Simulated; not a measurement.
# Se8Cu2Ga4, PBE +U: a self-consistent calculation at fixed positions

Program: an electronic-structure code (development build), plane waves with its own PAW datasets. The cell is a known structure type with other elements put in, at an estimated volume. It was generated, and needn't be a real material.

## Input

Lengths are in Å, energies in eV and positions fractional. Keys for the starting density, mixing and convergence are left out.

```yaml
crystal:
  lattice:
    - [5.67345562, 5.67345562, 0.0]
    - [8.51018393, 2.83672831, -5.37758836]
    - [2.83672831, 8.51018393, -5.37758836]
  symmetry: { detect: false, time_reversal: true }
  atoms:
    - { symbol: Se, position: [0.4885, 0.8725, 0.8935] }
    - { symbol: Se, position: [0.9885, 0.3725, 0.3935] }
    - { symbol: Se, position: [0.2765, 0.8715, 0.3625] }
    - { symbol: Se, position: [0.7765, 0.3715, 0.8625] }
    - { symbol: Se, position: [0.4795, 0.3935, 0.3725] }
    - { symbol: Se, position: [0.9795, 0.8935, 0.8725] }
    - { symbol: Se, position: [0.2555, 0.3625, 0.8715] }
    - { symbol: Se, position: [0.7555, 0.8625, 0.3715] }
    - { symbol: Cu, position: [0.25, 0.5, 0.0], spin: 1.0 }
    - { symbol: Cu, position: [0.75, 0.0, 0.5], spin: -1.0 }
    - { symbol: Ga, position: [0.25, 0.0, 0.5] }
    - { symbol: Ga, position: [0.75, 0.5, 0.0] }
    - { symbol: Ga, position: [0.0, 0.0, 0.0] }
    - { symbol: Ga, position: [0.5, 0.5, 0.5] }
kpoints:
  mp_grid: { grid: [4, 3, 3], shift: [0.5, 0.5, 0.5] }
magnetization:
  spin_polarized: true
scf:
  occupations: { method: fermi_dirac }
  lower_state_search: "off"
hamiltonian:
  pseudopotentials: { kind: paw }
  xc: pbe
  hubbard:
    projectors: all-electron-ortho-atomic
    sites:
      - { l: d, u: 7.41, j: 0.97, site: 8 }
      - { l: d, u: 7.41, j: 0.97, site: 9 }
    double_counting: amf
basis:
  ecutwfc: 420
```

## Result

- Free energy: -72141.4655 eV per cell, -5152.9618 eV per atom (its zero depends on the PAW datasets)
- Energy extrapolated to zero smearing: -72141.4544 eV per cell
- Valence electrons: 218
- k-points at the start of the run: 18
- Spin: collinear

Electrons near each atom are the smooth valence density's integral over a sphere (radii in Å: Se 1.40, Cu 1.40, Ga 1.40). The spheres may overlap, only waves up to 11 Å⁻¹ are summed, and the values aren't ionic charges. The spin moments are the program's own, from other spheres that don't overlap.

| Atom | Electrons | Spin moment, μB |
|---|---|---|
| Se 1 | 15.10 | -0.01 |
| Se 2 | 15.10 | 0.01 |
| Se 3 | 15.10 | -0.02 |
| Se 4 | 15.10 | 0.02 |
| Se 5 | 15.10 | -0.01 |
| Se 6 | 15.10 | 0.01 |
| Se 7 | 15.10 | 0.02 |
| Se 8 | 15.10 | -0.02 |
| Cu 9 | 18.13 | 0.77 |
| Cu 10 | 18.13 | -0.77 |
| Ga 11 | 12.20 | 0.00 |
| Ga 12 | 12.20 | 0.00 |
| Ga 13 | 12.16 | 0.00 |
| Ga 14 | 12.16 | 0.00 |

Long-wave Fourier components of the smooth valence density, as its integral over the cell times exp(-iG·r), in electrons:

| h k l | d, Å | Re | Im |
|---|---|---|---|
| 0 1 1 | 5.378 | -23.0 | 0.00 |
| 1 2 1 | 5.018 | 19.7 | -6.83 |
| 1 1 2 | 5.018 | 19.7 | 6.83 |
| 1 0 1 | 5.018 | 19.7 | -6.83 |
| 1 1 0 | 5.018 | 19.7 | 6.83 |
| 0 1 -1 | 4.012 | -32.1 | 0.00 |
| 2 2 2 | 4.012 | -32.1 | 0.00 |
| 2 3 3 | 3.216 | 67.1 | -90.2 |
| 0 2 0 | 3.216 | 67.1 | 90.2 |
| 0 0 2 | 3.216 | 67.1 | 90.2 |
| 2 1 1 | 3.216 | 67.1 | 90.2 |
| 1 2 3 | 3.031 | 19.3 | -15.4 |
| 1 3 2 | 3.031 | 19.3 | 15.4 |
| 1 -1 0 | 3.031 | 19.3 | 15.4 |

This state isn't known to be the ground state.
